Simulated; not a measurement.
# CaC, r2SCAN: a self-consistent calculation at fixed positions

Program: an electronic-structure code (development build), plane waves with its own PAW datasets. The cell is a known structure type with other elements put in, then strained and with its atoms displaced. It was generated, and needn't be a real material.

## Input

Lengths are in Å, energies in eV and positions fractional. Keys for the starting density, mixing and convergence are left out.

```yaml
crystal:
  lattice:
    - [-7.0e-05, 2.407397, 2.439103]
    - [2.365764, 0.014519, 2.424514]
    - [2.392202, 2.419247, -0.011919]
  atoms:
    - { symbol: Ca, position: [0.937919, 0.027005, 0.990295] }
    - { symbol: C, position: [0.476629, 0.467358, 0.582064] }
kpoints:
  mp_grid: { grid: [6, 6, 6], shift: [0.5, 0.5, 0.0] }
magnetization:
  spin_polarized: false
scf:
  occupations: { method: fermi_dirac }
  lower_state_search: "off"
hamiltonian:
  pseudopotentials: { kind: paw }
  xc: r2scan
basis:
  ecutwfc: 500
```

## Result

- Free energy: -2069.9863 eV per cell, -1034.9932 eV per atom (its zero depends on the PAW datasets)
- Energy extrapolated to zero smearing: -2069.9407 eV per cell
- Valence electrons: 14
- k-points at the start of the run: 108
- Spin: not polarised

Electrons near each atom are the smooth valence density's integral over a sphere (radii in Å: Ca 1.40, C 1.06). The spheres may overlap, only waves up to 11 Å⁻¹ are summed, and the values aren't ionic charges.

| Atom | Electrons |
|---|---|
| Ca 1 | 9.01 |
| C 2 | 3.54 |

Long-wave Fourier components of the smooth valence density, as its integral over the cell times exp(-iG·r), in electrons:

| h k l | d, Å | Re | Im |
|---|---|---|---|
| 0 0 1 | 2.799 | 3.46 | 1.41 |
| 1 1 1 | 2.781 | 2.98 | 1.84 |
| 1 0 0 | 2.780 | 2.78 | 1.72 |
| 0 1 0 | 2.758 | 3.11 | -1.34 |
| 1 1 0 | 2.438 | 6.18 | 1.63 |
| 1 0 1 | 2.406 | 5.78 | 1.27 |
| 0 1 1 | 2.379 | 6.09 | -1.02 |
| 2 1 1 | 1.713 | 2.85 | 1.67 |
| 1 0 -1 | 1.712 | 3.10 | 1.30 |
| 0 1 -1 | 1.711 | 3.17 | -0.13 |
| 1 1 2 | 1.701 | 3.06 | 0.44 |
| 1 2 1 | 1.693 | 3.31 | 0.32 |
| 1 -1 0 | 1.682 | 2.90 | 1.34 |
| 1 1 -1 | 1.470 | 1.65 | 0.03 |

This state isn't known to be the ground state.
